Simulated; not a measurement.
# N2H2, PBE: a self-consistent calculation at fixed positions

Program: an electronic-structure code (development build), plane waves with its own PAW datasets. The system is an isolated atom, molecule or cluster in a periodic box.

## Input

Lengths are in Å, energies in eV and positions fractional. Keys for the starting density, mixing and convergence are left out.

```yaml
crystal:
  lattice:
    - [9.42027, 0.0, 0.0]
    - [0.0, 10.087612, 0.0]
    - [0.0, 0.0, 9.133633]
  atoms:
    - { symbol: "N", position: [0.557352631, 0.515408568, 0.528673111] }
    - { symbol: "N", position: [0.440841477, 0.485620148, 0.480044654] }
    - { symbol: H, position: [0.580849645, 0.608578373, 0.567695639] }
    - { symbol: H, position: [0.419150355, 0.391421627, 0.432304361] }
kpoints:
  mp_grid: { grid: [1, 1, 1], shift: [0.0, 0.0, 0.0] }
magnetization:
  spin_polarized: false
scf:
  occupations: { method: fermi_dirac }
  lower_state_search: "off"
hamiltonian:
  pseudopotentials: { kind: paw }
  xc: pbe
basis:
  ecutwfc: 420
```

## Result

- Free energy: -797.7698 eV per cell, -199.4425 eV per atom (its zero depends on the PAW datasets)
- Energy extrapolated to zero smearing: -797.7696 eV per cell
- Valence electrons: 12
- k-points at the start of the run: 1
- Spin: not polarised

Electrons near each atom are the smooth valence density's integral over a sphere (radii in Å: N 1.02, H 0.66). The spheres may overlap, only waves up to 11 Å⁻¹ are summed, and the values aren't ionic charges.

| Atom | Electrons |
|---|---|
| N 1 | 5.53 |
| N 2 | 5.49 |
| H 3 | 0.94 |
| H 4 | 0.88 |

Long-wave Fourier components of the smooth valence density, as its integral over the cell times exp(-iG·r), in electrons:

| h k l | d, Å | Re | Im |
|---|---|---|---|
| 0 1 0 | 10.088 | -11.1 | 0.03 |
| 1 0 0 | 9.420 | -10.5 | -0.05 |
| 0 0 1 | 9.134 | -11.2 | 0.26 |
| 1 1 0 | 6.885 | 9.09 | 0.02 |
| 1 -1 0 | 6.885 | 10.4 | 0.08 |
| 0 1 1 | 6.771 | 9.91 | -0.28 |
| 0 1 -1 | 6.771 | 10.9 | 0.23 |
| 1 0 1 | 6.557 | 8.97 | -0.17 |
| 1 0 -1 | 6.557 | 10.6 | 0.30 |
| 1 1 1 | 5.498 | -7.37 | 0.18 |
| 1 1 -1 | 5.498 | -9.67 | -0.26 |
| 1 -1 1 | 5.498 | -9.42 | 0.15 |
| 1 -1 -1 | 5.498 | -10.0 | -0.32 |
| 0 2 0 | 5.044 | 8.98 | -0.05 |

This state isn't known to be the ground state.
